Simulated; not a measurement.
# CuO2Ca2Br2, r2SCAN +U: a self-consistent calculation at fixed positions

Program: an electronic-structure code (development build), plane waves with its own PAW datasets. The cell is strained, with displaced atoms. It was generated, and needn't be a real material.

## Input

Lengths are in Å, energies in eV and positions fractional. Keys for the starting density, mixing and convergence are left out.

```yaml
crystal:
  lattice:
    - [0.10131, 3.976851, 0.065974]
    - [3.813882, 0.10131, -0.058527]
    - [2.087971, 1.892116, -8.917377]
  atoms:
    - { symbol: Cu, position: [0.010185, 0.01629, 0.99052], spin: 1.0 }
    - { symbol: O, position: [0.492076, 0.015313, 0.994053] }
    - { symbol: O, position: [0.999427, 0.502943, 0.001988] }
    - { symbol: Ca, position: [0.410746, 0.416708, 0.189046] }
    - { symbol: Ca, position: [0.582601, 0.587688, 0.821875] }
    - { symbol: Br, position: [0.18299, 0.156057, 0.669787] }
    - { symbol: Br, position: [0.826542, 0.838768, 0.336139] }
kpoints:
  mp_grid: { grid: [5, 5, 2], shift: [0.0, 0.5, 0.5] }
magnetization:
  spin_polarized: true
scf:
  occupations: { method: fermi_dirac }
hamiltonian:
  pseudopotentials: { kind: paw }
  xc: r2scan
  hubbard:
    projectors: all-electron-ortho-atomic
    sites: [{ species: Cu, l: d, u_eff: 4.74 }]
basis:
  ecutwfc: 500
```

## Result

- Free energy: -17006.1259 eV per cell, -2429.4466 eV per atom (its zero depends on the PAW datasets)
- Energy extrapolated to zero smearing: -17006.1209 eV per cell
- Valence electrons: 65
- k-points at the start of the run: 25
- Spin: collinear
- Total spin moment of the cell: about 0.8 μB

Electrons near each atom are the smooth valence density's integral over a sphere (radii in Å: Cu 1.40, O 0.95, Ca 1.40, Br 1.40). The spheres may overlap, only waves up to 11 Å⁻¹ are summed, and the values aren't ionic charges. The spin moments are the program's own, from other spheres that don't overlap.

| Atom | Electrons | Spin moment, μB |
|---|---|---|
| Cu 1 | 19.15 | 0.62 |
| O 2 | 5.71 | 0.12 |
| O 3 | 5.73 | 0.10 |
| Ca 4 | 8.37 | 0.00 |
| Ca 5 | 8.46 | 0.00 |
| Br 6 | 6.15 | 0.00 |
| Br 7 | 6.16 | 0.00 |

Eigenvalues of the Hubbard occupation matrices (spin up; spin down):

- Cu 1 3d: 0.97 0.98 1.00 1.00 1.00; 0.40 0.98 1.00 1.00 1.00

Long-wave Fourier components of the smooth valence density, as its integral over the cell times exp(-iG·r), in electrons:

| h k l | d, Å | Re | Im |
|---|---|---|---|
| 0 0 1 | 8.914 | 31.0 | 1.12 |
| 0 0 2 | 4.457 | 12.8 | 3.07 |
| 1 0 0 | 3.905 | 8.02 | -1.60 |
| 1 0 1 | 3.848 | 9.66 | -0.67 |
| 0 1 1 | 3.749 | 8.67 | -0.31 |
| 0 1 0 | 3.701 | 8.68 | -1.76 |
| 1 0 -1 | 3.355 | 9.38 | -1.65 |
| 0 1 2 | 3.253 | 10.5 | 0.29 |
| 1 0 2 | 3.251 | 10.5 | 0.45 |
| 0 1 -1 | 3.162 | 9.49 | -3.18 |
| 0 0 3 | 2.971 | 18.2 | 3.67 |
| 1 1 1 | 2.824 | 20.9 | -1.80 |
| 1 0 -2 | 2.699 | 25.8 | -1.37 |
| 1 1 0 | 2.693 | 7.64 | -1.97 |

This state isn't known to be the ground state.
